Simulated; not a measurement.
# La2Na6O8, PBE: a self-consistent calculation at fixed positions

Program: an electronic-structure code (development build), plane waves with its own PAW datasets. The cell is a known structure type with other elements put in, then strained and with its atoms displaced. It was generated, and needn't be a real material.

## Input

Lengths are in Å, energies in eV and positions fractional. Keys for the starting density, mixing and convergence are left out.

```yaml
crystal:
  lattice:
    - [-0.017844, 4.958117, 3.417467]
    - [0.002365, -4.959836, 3.419948]
    - [6.80225, -0.013153, -3.434194]
  atoms:
    - { symbol: La, position: [0.137162, 0.133718, 0.264688] }
    - { symbol: La, position: [0.870649, 0.869117, 0.736262] }
    - { symbol: Na, position: [0.612106, 0.607352, 0.222789] }
    - { symbol: Na, position: [0.379566, 0.384041, 0.771196] }
    - { symbol: Na, position: [0.498663, 0.00394, 0.003323] }
    - { symbol: Na, position: [0.01015, 0.50451, 0.006801] }
    - { symbol: Na, position: [0.75185, 0.250654, 0.495348] }
    - { symbol: Na, position: [0.25083, 0.753839, 0.498648] }
    - { symbol: O, position: [0.754078, 0.748673, 0.998702] }
    - { symbol: O, position: [0.247125, 0.248315, 0.000122] }
    - { symbol: O, position: [0.499633, 0.498403, 0.506843] }
    - { symbol: O, position: [0.001151, 0.008398, 0.503006] }
    - { symbol: O, position: [0.33497, 0.914689, 0.264126] }
    - { symbol: O, position: [0.655504, 0.081536, 0.744594] }
    - { symbol: O, position: [0.910068, 0.340564, 0.260047] }
    - { symbol: O, position: [0.096534, 0.663591, 0.749257] }
kpoints:
  mp_grid: { grid: [4, 4, 3], shift: [0.0, 0.0, 0.5] }
magnetization:
  spin_polarized: false
scf:
  occupations: { method: gaussian, width: 0.1188 }
  lower_state_search: "off"
hamiltonian:
  pseudopotentials: { kind: paw }
  xc: pbe
basis:
  ecutwfc: 420
```

## Result

- Free energy: -25964.9211 eV per cell, -1622.8076 eV per atom (its zero depends on the PAW datasets)
- Energy extrapolated to zero smearing: -25964.8427 eV per cell
- Valence electrons: 124
- k-points at the start of the run: 26
- Spin: not polarised

Electrons near each atom are the smooth valence density's integral over a sphere (radii in Å: La 1.40, Na 1.40, O 0.95). The spheres may overlap, only waves up to 11 Å⁻¹ are summed, and the values aren't ionic charges.

| Atom | Electrons |
|---|---|
| La 1 | 8.60 |
| La 2 | 8.57 |
| Na 3 | 8.38 |
| Na 4 | 8.39 |
| Na 5 | 8.38 |
| Na 6 | 8.38 |
| Na 7 | 8.44 |
| Na 8 | 8.45 |
| O 9 | 5.55 |
| O 10 | 5.58 |
| O 11 | 5.59 |
| O 12 | 5.59 |
| O 13 | 5.59 |
| O 14 | 5.55 |
| O 15 | 5.55 |
| O 16 | 5.55 |

Long-wave Fourier components of the smooth valence density, as its integral over the cell times exp(-iG·r), in electrons:

| h k l | d, Å | Re | Im |
|---|---|---|---|
| 0 0 1 | 6.794 | -0.14 | -0.33 |
| 1 0 -1 | 5.211 | 1.45 | 0.02 |
| 0 1 -1 | 5.204 | 1.91 | 0.11 |
| 0 1 0 | 5.199 | 2.07 | -0.57 |
| 1 0 0 | 5.189 | 2.00 | -1.55 |
| 1 -1 0 | 4.959 | 1.22 | -0.34 |
| 1 -1 -1 | 4.013 | 3.10 | -1.24 |
| 1 -1 1 | 3.998 | 1.13 | 0.79 |
| 1 0 -2 | 3.539 | -4.00 | -0.38 |
| 0 1 -2 | 3.532 | -3.95 | -1.21 |
| 0 1 1 | 3.527 | -5.00 | 1.07 |
| 1 0 1 | 3.518 | -3.16 | -0.46 |
| 1 1 -1 | 3.419 | -4.48 | 1.60 |
| 0 0 2 | 3.397 | 5.37 | -0.26 |

This state isn't known to be the ground state.
